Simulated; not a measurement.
# TmTb3, PBE: a self-consistent calculation at fixed positions

Program: an electronic-structure code (development build), plane waves with its own PAW datasets. The cell is a known structure type with other elements put in, then strained and with its atoms displaced. It was generated, and needn't be a real material.

## Input

Lengths are in Å, energies in eV and positions fractional. Keys for the starting density, mixing and convergence are left out.

```yaml
crystal:
  lattice:
    - [4.758518, 0.041821, -0.030885]
    - [0.041821, 4.689512, -0.062944]
    - [-0.030885, -0.062944, 4.650309]
  atoms:
    - { symbol: Tm, position: [0.982238, 0.986241, 0.990743] }
    - { symbol: Tb, position: [0.987169, 0.519234, 0.506544] }
    - { symbol: Tb, position: [0.528213, 0.003844, 0.520825] }
    - { symbol: Tb, position: [0.495203, 0.495382, 0.030223] }
kpoints:
  mp_grid: { grid: [4, 4, 4], shift: [0.5, 0.5, 0.5] }
magnetization:
  spin_polarized: false
scf:
  occupations: { method: fermi_dirac }
  lower_state_search: "off"
hamiltonian:
  pseudopotentials: { kind: paw }
  xc: pbe
basis:
  ecutwfc: 420
```

## Result

- Free energy: -42727.0276 eV per cell, -10681.7569 eV per atom (its zero depends on the PAW datasets)
- Energy extrapolated to zero smearing: -42725.8047 eV per cell
- Valence electrons: 80
- k-points at the start of the run: 32
- Spin: not polarised

Electrons near each atom are the smooth valence density's integral over a sphere (radii in Å: Tm 1.40, Tb 1.40). The spheres may overlap, only waves up to 11 Å⁻¹ are summed, and the values aren't ionic charges.

| Atom | Electrons |
|---|---|
| Tm 1 | 21.07 |
| Tb 2 | 17.07 |
| Tb 3 | 17.08 |
| Tb 4 | 17.05 |

Long-wave Fourier components of the smooth valence density, as its integral over the cell times exp(-iG·r), in electrons:

| h k l | d, Å | Re | Im |
|---|---|---|---|
| 1 0 0 | 4.758 | 4.19 | 5.64 |
| 0 1 0 | 4.688 | 4.16 | 2.69 |
| 0 0 1 | 4.649 | 3.95 | 0.86 |
| 1 1 0 | 3.369 | 4.05 | 7.07 |
| 1 0 -1 | 3.346 | 4.50 | -3.96 |
| 0 1 -1 | 3.346 | 4.46 | -4.60 |
| 1 -1 0 | 3.310 | 4.54 | -0.16 |
| 1 0 1 | 3.304 | 3.47 | 0.52 |
| 0 1 1 | 3.257 | 4.11 | 4.26 |
| 1 1 -1 | 2.765 | 47.1 | 4.01 |
| 1 -1 1 | 2.709 | 46.0 | -2.06 |
| 1 1 1 | 2.692 | 45.4 | -1.99 |
| 1 -1 -1 | 2.684 | 45.9 | 3.84 |
| 2 0 0 | 2.379 | 40.9 | 1.79 |

This state isn't known to be the ground state.
